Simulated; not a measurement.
# Cs4Se12Y4Zn4S, a composed functional: a self-consistent calculation at fixed positions

Program: an electronic-structure code (development build), plane waves with its own PAW datasets. The cell is a crystal's, with a point defect. It was generated, and needn't be a real material.

## Input

Lengths are in Å, energies in eV and positions fractional. Keys for the starting density, mixing and convergence are left out.

```yaml
crystal:
  lattice:
    - [8.666801, 0.03585, 0.016857]
    - [2.132471, -8.155065, 0.081513]
    - [-0.022244, 0.106832, -11.180583]
  atoms:
    - { symbol: Cs, position: [0.36285, 0.531715, 0.763957] }
    - { symbol: Cs, position: [0.887138, 0.518291, 0.751864] }
    - { symbol: Cs, position: [0.133817, 0.491047, 0.257266] }
    - { symbol: Cs, position: [0.653033, 0.469897, 0.236623] }
    - { symbol: Se, position: [0.191047, 0.257859, 0.955193] }
    - { symbol: Se, position: [0.649667, 0.244793, 0.948397] }
    - { symbol: Se, position: [0.299106, 0.756629, 0.438117] }
    - { symbol: Se, position: [0.805312, 0.781065, 0.460248] }
    - { symbol: Se, position: [0.300681, 0.771537, 0.062803] }
    - { symbol: Se, position: [0.808761, 0.772756, 0.065869] }
    - { symbol: Se, position: [0.184969, 0.2314, 0.561577] }
    - { symbol: Se, position: [0.684178, 0.229879, 0.538443] }
    - { symbol: "Y", position: [0.993751, 0.018868, 0.00036] }
    - { symbol: "Y", position: [0.496701, 0.992996, 0.984695] }
    - { symbol: "Y", position: [0.986937, 0.007885, 0.492019] }
    - { symbol: "Y", position: [0.512732, 0.988313, 0.492821] }
    - { symbol: Se, position: [0.034145, 0.875959, 0.74146] }
    - { symbol: Se, position: [0.503861, 0.905015, 0.743754] }
    - { symbol: Se, position: [0.482165, 0.088876, 0.245537] }
    - { symbol: Se, position: [0.975824, 0.126238, 0.240124] }
    - { symbol: Zn, position: [0.232828, 0.079597, 0.757974] }
    - { symbol: Zn, position: [0.742342, 0.041327, 0.7425] }
    - { symbol: Zn, position: [0.290283, 0.930672, 0.242885] }
    - { symbol: Zn, position: [0.771503, 0.919094, 0.232313] }
    - { symbol: S, position: [0.874517, 0.332668, 0.021987] }
kpoints:
  mp_grid: { grid: [2, 3, 2], shift: [0.0, 0.0, 0.0] }
magnetization:
  spin_polarized: false
scf:
  occupations: { method: fermi_dirac }
  lower_state_search: "off"
hamiltonian:
  pseudopotentials: { kind: paw }
  xc: { exchange: r2scan, correlation: pbe }
basis:
  ecutwfc: 500
```

## Result

- Free energy: -118153.5450 eV per cell, -4726.1418 eV per atom (its zero depends on the PAW datasets)
- Energy extrapolated to zero smearing: -118153.5435 eV per cell
- Valence electrons: 326
- k-points at the start of the run: 8
- Spin: not polarised

Electrons near each atom are the smooth valence density's integral over a sphere (radii in Å: Cs 1.40, Se 1.40, Y 1.40, Zn 1.40, S 1.32). The spheres may overlap, only waves up to 11 Å⁻¹ are summed, and the values aren't ionic charges.

| Atom | Electrons |
|---|---|
| Cs 1 | 6.69 |
| Cs 2 | 6.69 |
| Cs 3 | 6.69 |
| Cs 4 | 6.70 |
| Se 5 | 15.05 |
| Se 6 | 15.05 |
| Se 7 | 15.04 |
| Se 8 | 15.13 |
| Se 9 | 15.12 |
| Se 10 | 15.22 |
| Se 11 | 15.06 |
| Se 12 | 15.06 |
| Y 13 | 8.75 |
| Y 14 | 8.69 |
| Y 15 | 8.67 |
| Y 16 | 8.70 |
| Se 17 | 15.08 |
| Se 18 | 15.20 |
| Se 19 | 15.19 |
| Se 20 | 15.11 |
| Zn 21 | 11.12 |
| Zn 22 | 10.97 |
| Zn 23 | 11.23 |
| Zn 24 | 11.27 |
| S 25 | 5.34 |

Long-wave Fourier components of the smooth valence density, as its integral over the cell times exp(-iG·r), in electrons:

| h k l | d, Å | Re | Im |
|---|---|---|---|
| 0 0 1 | 11.179 | 7.67 | -3.99 |
| 1 0 0 | 8.394 | 2.18 | 0.87 |
| 0 1 0 | 8.163 | 104 | -2.70 |
| 1 1 0 | 6.752 | -4.98 | -0.17 |
| 1 0 1 | 6.715 | 5.86 | -0.74 |
| 1 0 -1 | 6.709 | -5.17 | -0.76 |
| 0 1 -1 | 6.653 | -20.5 | -6.73 |
| 0 1 1 | 6.533 | 9.88 | -7.99 |
| 1 1 -1 | 5.818 | 3.37 | -2.02 |
| 1 1 1 | 5.742 | -5.77 | -9.61 |
| 0 0 2 | 5.590 | 3.41 | -10.1 |
| 1 -1 0 | 5.237 | -9.59 | 4.61 |
| 1 -1 1 | 4.766 | 2.86 | 2.12 |
| 1 -1 -1 | 4.719 | -6.47 | -8.40 |

This state isn't known to be the ground state.
